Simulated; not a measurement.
# B13N2, r2SCAN: a self-consistent calculation at fixed positions

Program: an electronic-structure code (development build), plane waves with its own PAW datasets. The cell is disordered. It was generated, and needn't be a real material.

## Input

Lengths are in Å, energies in eV and positions fractional. Keys for the starting density, mixing and convergence are left out.

```yaml
crystal:
  lattice:
    - [4.781811, -0.256962, 0.15945]
    - [0.104089, 4.570176, 0.157935]
    - [0.684697, 0.310554, 5.506855]
  atoms:
    - { symbol: B, position: [0.864352, 0.389984, 0.11492] }
    - { symbol: B, position: [0.991244, 0.072264, 0.890293] }
    - { symbol: B, position: [0.64192, 0.29995, 0.850552] }
    - { symbol: B, position: [0.505406, 0.154483, 0.206332] }
    - { symbol: B, position: [0.332576, 0.812789, 0.853594] }
    - { symbol: B, position: [0.17366, 0.638903, 0.179219] }
    - { symbol: B, position: [0.705373, 0.57809, 0.538115] }
    - { symbol: B, position: [0.64932, 0.787938, 0.061622] }
    - { symbol: B, position: [0.941651, 0.660559, 0.795882] }
    - { symbol: B, position: [0.272576, 0.407791, 0.752256] }
    - { symbol: B, position: [0.878393, 0.151945, 0.553963] }
    - { symbol: B, position: [0.090968, 0.054465, 0.231864] }
    - { symbol: "N", position: [0.420244, 0.767456, 0.384973] }
    - { symbol: "N", position: [0.230732, 0.349116, 0.421857] }
    - { symbol: B, position: [0.467307, 0.090822, 0.572394] }
kpoints:
  mp_grid: { grid: [4, 4, 4], shift: [0.0, 0.0, 0.0] }
magnetization:
  spin_polarized: false
scf:
  occupations: { method: tetrahedron }
  lower_state_search: "off"
hamiltonian:
  pseudopotentials: { kind: paw }
  xc: r2scan
basis:
  ecutwfc: 500
```

## Result

- Free energy: -2782.3147 eV per cell, -185.4876 eV per atom (its zero depends on the PAW datasets)
- Valence electrons: 49
- k-points at the start of the run: 36
- Spin: not polarised

Electrons near each atom are the smooth valence density's integral over a sphere (radii in Å: B 1.15, N 1.02). The spheres may overlap, only waves up to 11 Å⁻¹ are summed, and the values aren't ionic charges.

| Atom | Electrons |
|---|---|
| B 1 | 2.89 |
| B 2 | 2.91 |
| B 3 | 2.80 |
| B 4 | 2.83 |
| B 5 | 2.82 |
| B 6 | 2.76 |
| B 7 | 2.49 |
| B 8 | 2.63 |
| B 9 | 2.78 |
| B 10 | 2.80 |
| B 11 | 2.72 |
| B 12 | 2.75 |
| N 13 | 4.75 |
| N 14 | 4.83 |
| B 15 | 2.85 |

Long-wave Fourier components of the smooth valence density, as its integral over the cell times exp(-iG·r), in electrons:

| h k l | d, Å | Re | Im |
|---|---|---|---|
| 0 0 1 | 5.466 | -2.56 | -1.88 |
| 1 0 0 | 4.730 | -1.96 | -4.13 |
| 0 1 0 | 4.550 | -0.88 | -1.51 |
| 1 0 1 | 3.891 | 0.20 | 5.36 |
| 0 1 1 | 3.680 | 2.10 | 1.18 |
| 1 -1 0 | 3.355 | -1.61 | 3.62 |
| 0 1 -1 | 3.339 | 0.32 | 2.12 |
| 1 0 -1 | 3.328 | 6.13 | 2.19 |
| 1 1 0 | 3.208 | -0.78 | -2.29 |
| 1 1 1 | 3.007 | 0.34 | 1.57 |
| 1 -1 1 | 2.909 | 0.98 | -2.57 |
| 1 -1 -1 | 2.812 | -4.05 | -3.96 |
| 0 0 2 | 2.733 | 0.26 | 3.75 |
| 1 1 -1 | 2.576 | 3.76 | -0.26 |

This state isn't known to be the ground state.
